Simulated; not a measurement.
# U6Te8, r2SCAN: a self-consistent calculation at fixed positions

Program: an electronic-structure code (development build), plane waves with its own PAW datasets. The cell matches entry 4031699 of the Crystallography Open Database, at 1.027 times its volume per atom.

## Input

Lengths are in Å, energies in eV and positions fractional. Keys for the starting density, mixing and convergence are left out.

```yaml
crystal:
  lattice:
    - [-4.73151737, 4.73151737, 4.73151737]
    - [4.73151737, -4.73151737, 4.73151737]
    - [4.73151737, 4.73151737, -4.73151737]
  atoms:
    - { symbol: U, position: [0.25, 0.625, 0.375] }
    - { symbol: U, position: [0.375, 0.25, 0.625] }
    - { symbol: U, position: [0.75, 0.875, 0.125] }
    - { symbol: U, position: [0.125, 0.75, 0.875] }
    - { symbol: U, position: [0.625, 0.375, 0.25] }
    - { symbol: U, position: [0.875, 0.125, 0.75] }
    - { symbol: Te, position: [0.166, 0.166, 0.166] }
    - { symbol: Te, position: [0.834, 0.5, 0.0] }
    - { symbol: Te, position: [0.5, 0.0, 0.334] }
    - { symbol: Te, position: [0.0, 0.834, 0.5] }
    - { symbol: Te, position: [0.334, 0.5, 0.0] }
    - { symbol: Te, position: [0.666, 0.666, 0.666] }
    - { symbol: Te, position: [0.0, 0.334, 0.5] }
    - { symbol: Te, position: [0.5, 0.0, 0.834] }
kpoints:
  mp_grid: { grid: [3, 3, 3], shift: [0.5, 0.5, 0.5] }
magnetization:
  spin_polarized: false
scf:
  occupations: { method: fermi_dirac, width: 0.0166 }
hamiltonian:
  pseudopotentials: { kind: paw }
  xc: r2scan
basis:
  ecutwfc: 500
```

## Result

- Free energy: -140557.7083 eV per cell, -10039.8363 eV per atom (its zero depends on the PAW datasets)
- Energy extrapolated to zero smearing: -140557.6854 eV per cell
- Valence electrons: 212
- k-points at the start of the run: 14 (the crystal's symmetry wasn't imposed)
- Spin: not polarised

Electrons near each atom are the smooth valence density's integral over a sphere (radii in Å: U 1.40, Te 1.40). The spheres may overlap, only waves up to 11 Å⁻¹ are summed, and the values aren't ionic charges.

| Atom | Electrons |
|---|---|
| U 1 | 10.79 |
| U 2 | 10.79 |
| U 3 | 10.79 |
| U 4 | 10.79 |
| U 5 | 10.79 |
| U 6 | 10.79 |
| Te 7 | 14.23 |
| Te 8 | 14.23 |
| Te 9 | 14.23 |
| Te 10 | 14.23 |
| Te 11 | 14.23 |
| Te 12 | 14.23 |
| Te 13 | 14.23 |
| Te 14 | 14.23 |

Long-wave Fourier components of the smooth valence density, as the integral over the cell of the density times exp(-iG·r), in electrons:

| h k l | d, Å | Re | Im |
|---|---|---|---|
| 0 2 -1 | 3.863 | 18.6 | 1.87 |
| 1 1 0 | 3.863 | -18.6 | 1.87 |
| 1 1 -2 | 3.863 | 18.6 | -1.85 |
| 2 0 -1 | 3.863 | -18.6 | -1.85 |
| 0 1 1 | 3.863 | -18.6 | 1.87 |
| 0 1 -2 | 3.863 | -18.6 | 1.84 |
| 1 0 1 | 3.863 | -18.6 | 1.83 |
| 1 0 -2 | 3.863 | 18.6 | -1.85 |
| 1 -2 0 | 3.863 | -18.6 | 1.87 |
| 1 -2 1 | 3.863 | 18.6 | -1.83 |
| 2 -1 0 | 3.863 | 18.6 | 1.84 |
| 2 -1 -1 | 3.863 | 18.6 | 1.85 |
| 0 0 2 | 3.346 | 8.09 | -0.01 |
| 0 2 0 | 3.346 | 8.14 | 0.00 |

This state isn't known to be the ground state.
